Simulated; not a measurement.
# ZnI2, ωPBEh with spin-orbit coupling: a self-consistent calculation at fixed positions

Program: an electronic-structure code (development build), plane waves with its own PAW datasets. The cell is strained, with displaced atoms. It was generated, and needn't be a real material.

## Input

Lengths are in Å, energies in eV and positions fractional. Keys for the starting density, mixing and convergence are left out.

```yaml
crystal:
  lattice:
    - [4.302364, -0.002689, -0.000425]
    - [-2.153511, 3.724292, 0.001548]
    - [-0.000654, 0.002374, 6.623362]
  atoms:
    - { symbol: Zn, position: [0.99562, 0.004328, 0.994575] }
    - { symbol: I, position: [0.336294, 0.678741, 0.251424] }
    - { symbol: I, position: [0.644137, 0.333563, 0.750774] }
kpoints:
  mp_grid: { grid: [3, 3, 2], shift: [0, 0, 0] }
magnetization:
  noncollinear: true
  spin_orbit: true
scf:
  occupations: { method: fermi_dirac }
hamiltonian:
  pseudopotentials: { kind: paw_fr }
  xc: wpbeh
basis:
  ecutwfc: 420
```

## Result

The hybrid ran on the mesh above. Its free energy and density were then corrected to a 5×5×3 mesh, by adding the change that a PBE run showed between the two meshes.

- Free energy: -18343.5225 eV per cell, -6114.5075 eV per atom (its zero depends on the PAW datasets)
- Valence electrons: 46
- k-points at the start of the run: 10
- Spin: spinor wavefunctions, with every site's spin moment under 0.01 μB

Electrons near each atom are the smooth valence density's integral over a sphere (radii in Å: Zn 1.40, I 1.40). The spheres may overlap, only waves up to 11 Å⁻¹ are summed, and the values aren't ionic charges.

| Atom | Electrons |
|---|---|
| Zn 1 | 10.78 |
| I 2 | 15.05 |
| I 3 | 15.05 |

Long-wave Fourier components of the smooth valence density, as the integral over the cell of the density times exp(-iG·r), in electrons:

| h k l | d, Å | Re | Im |
|---|---|---|---|
| 0 0 1 | 6.623 | 10.8 | 0.35 |
| 1 -1 0 | 3.727 | -1.72 | -0.59 |
| 1 0 0 | 3.723 | -4.25 | -0.58 |
| 0 1 0 | 3.723 | -1.87 | 0.18 |
| 0 0 2 | 3.312 | -13.1 | 0.91 |
| 1 -1 -1 | 3.249 | -10.3 | -1.87 |
| 1 -1 1 | 3.248 | 27.7 | 2.55 |
| 0 1 1 | 3.246 | 27.7 | -0.80 |
| 1 0 1 | 3.246 | -9.05 | -0.44 |
| 1 0 -1 | 3.245 | 26.4 | 1.15 |
| 0 1 -1 | 3.244 | -10.4 | 0.07 |
| 1 -1 -2 | 2.476 | 15.2 | 0.77 |
| 0 1 2 | 2.475 | 15.3 | -0.09 |
| 1 -1 2 | 2.475 | 15.1 | 1.59 |

This state isn't known to be the ground state.
